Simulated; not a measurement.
# GeI4, r2SCAN: a self-consistent calculation at fixed positions

Program: an electronic-structure code (development build), plane waves with its own PAW datasets. The cell is a known structure type with other elements put in, at an estimated volume, with no exact symmetry. It was generated, and needn't be a real material.

## Input

Lengths are in Å, energies in eV and positions fractional. Keys for the starting density, mixing and convergence are left out.

```yaml
crystal:
  lattice:
    - [5.9358645, 0.08507109, -0.04127636]
    - [0.08507109, 5.99780094, 0.00395191]
    - [-0.04127636, 0.00395191, 5.99553161]
  atoms:
    - { symbol: Ge, position: [0.029293, 0.032133, 0.034072] }
    - { symbol: I, position: [0.247795, 0.232757, 0.207161] }
    - { symbol: I, position: [0.741999, 0.728197, 0.251495] }
    - { symbol: I, position: [0.222154, 0.775427, 0.769877] }
    - { symbol: I, position: [0.737667, 0.239037, 0.679014] }
kpoints:
  mp_grid: { grid: [3, 3, 3], shift: [0.5, 0.5, 0.0] }
magnetization:
  spin_polarized: false
scf:
  occupations: { method: fermi_dirac }
  lower_state_search: "off"
hamiltonian:
  pseudopotentials: { kind: paw }
  xc: r2scan
basis:
  ecutwfc: 500
```

## Result

- Free energy: -34413.7085 eV per cell, -6882.7417 eV per atom (its zero depends on the PAW datasets)
- Energy extrapolated to zero smearing: -34413.7024 eV per cell
- Valence electrons: 82
- k-points at the start of the run: 14
- Spin: not polarised

Electrons near each atom are the smooth valence density's integral over a sphere (radii in Å: Ge 1.40, I 1.40). The spheres may overlap, only waves up to 11 Å⁻¹ are summed, and the values aren't ionic charges.

| Atom | Electrons |
|---|---|
| Ge 1 | 13.32 |
| I 2 | 15.39 |
| I 3 | 15.00 |
| I 4 | 15.11 |
| I 5 | 15.02 |

Long-wave Fourier components of the smooth valence density, as its integral over the cell times exp(-iG·r), in electrons:

| h k l | d, Å | Re | Im |
|---|---|---|---|
| 0 1 0 | 5.996 | 15.1 | -2.53 |
| 0 0 1 | 5.995 | 11.3 | -3.39 |
| 1 0 0 | 5.934 | 13.0 | -1.85 |
| 1 1 0 | 4.279 | 10.4 | -6.20 |
| 1 0 -1 | 4.247 | 10.3 | -12.0 |
| 0 1 1 | 4.243 | 9.85 | 2.29 |
| 0 1 -1 | 4.236 | 11.7 | 0.56 |
| 1 0 1 | 4.188 | 12.2 | -13.2 |
| 1 -1 0 | 4.159 | 11.5 | -6.39 |
| 1 1 -1 | 3.498 | 9.08 | -46.4 |
| 1 1 1 | 3.468 | -2.89 | 36.4 |
| 1 -1 -1 | 3.434 | 14.5 | 44.2 |
| 1 -1 1 | 3.400 | 18.2 | -45.0 |
| 0 2 0 | 2.998 | -30.3 | -6.88 |

This state isn't known to be the ground state.
